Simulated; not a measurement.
# PdH3Eu, PBE +U with spin-orbit coupling: a self-consistent calculation at fixed positions

Program: an electronic-structure code (development build), plane waves with its own PAW datasets. The cell is strained, with displaced atoms. It was generated, and needn't be a real material.

## Input

Lengths are in Å, energies in eV and positions fractional. Keys for the starting density, mixing and convergence are left out.

```yaml
crystal:
  lattice:
    - [3.798849, 0.024693, -0.044411]
    - [0.024693, 3.762467, 0.016202]
    - [-0.044411, 0.016202, 3.737071]
  atoms:
    - { symbol: Pd, position: [0.021923, 0.031828, 0.975551], spin: 1, spin_axis: [1.0, 0.0, 0.0] }
    - { symbol: H, position: [0.499922, 0.05629, 0.951895] }
    - { symbol: H, position: [0.97745, 0.517435, 0.995126] }
    - { symbol: H, position: [0.986491, 0.017285, 0.498596] }
    - { symbol: Eu, position: [0.521789, 0.573727, 0.462392], spin: 7, spin_axis: [-0.50002, 0.86602, 0.0] }
kpoints:
  mp_grid: { grid: [5, 5, 5], shift: [0.5, 0.0, 0.0] }
magnetization:
  noncollinear: true
  spin_orbit: true
scf:
  occupations: { method: fermi_dirac }
hamiltonian:
  pseudopotentials: { kind: paw_fr }
  xc: pbe
  hubbard:
    projectors: all-electron-ortho-atomic
    sites: [{ species: Eu, l: f, u_eff: 3.59 }]
basis:
  ecutwfc: 420
```

## Result

- Free energy: -15800.4839 eV per cell, -3160.0968 eV per atom (its zero depends on the PAW datasets)
- Energy extrapolated to zero smearing: -15800.4635 eV per cell
- Valence electrons: 38
- k-points at the start of the run: 125
- Spin: spinor wavefunctions
- Total spin moment of the cell: about (-7.0, 1.1, 0.1) μB

Electrons near each atom are the smooth valence density's integral over a sphere (radii in Å: Pd 1.40, H 0.66, Eu 1.40). The spheres may overlap, only waves up to 11 Å⁻¹ are summed, and the values aren't ionic charges. The spin moments are the program's own, under a smooth weight round each atom that overlaps its neighbours', so an atom can show some of a neighbour's spin and they needn't add up to the total.

| Atom | Electrons | Spin moment (x, y, z), μB |
|---|---|---|
| Pd 1 | 17.55 | -0.04, 0.01, 0.00 |
| H 2 | 0.65 | -0.06, 0.01, 0.00 |
| H 3 | 0.65 | -0.08, 0.01, 0.00 |
| H 4 | 0.66 | -0.08, 0.01, 0.00 |
| Eu 5 | 14.89 | -6.39, 0.98, 0.08 |

Eigenvalues of the Hubbard occupation matrices (spin and orbital together):

- Eu 5 4f: 0.00 0.00 0.00 0.00 0.00 0.00 0.00 0.99 0.99 0.99 0.99 0.99 0.99 0.99

Long-wave Fourier components of the smooth valence density, as its integral over the cell times exp(-iG·r), in electrons:

| h k l | d, Å | Re | Im |
|---|---|---|---|
| 1 0 0 | 3.798 | 2.70 | -0.10 |
| 0 1 0 | 3.762 | 3.65 | 2.24 |
| 0 0 1 | 3.736 | 2.87 | -0.39 |
| 1 0 -1 | 2.696 | 17.8 | -6.07 |
| 1 1 0 | 2.691 | 16.7 | -8.32 |
| 0 1 1 | 2.663 | 18.4 | -2.37 |
| 1 -1 0 | 2.655 | 18.1 | 3.18 |
| 0 1 -1 | 2.639 | 15.6 | -9.40 |
| 1 0 1 | 2.632 | 18.4 | 0.88 |
| 1 1 -1 | 2.194 | 1.32 | 1.53 |
| 1 -1 -1 | 2.188 | -0.07 | -1.62 |
| 1 1 1 | 2.173 | 0.23 | 0.93 |
| 1 -1 1 | 2.141 | 0.90 | -2.37 |
| 2 0 0 | 1.899 | 13.0 | -3.15 |

This state isn't known to be the ground state.
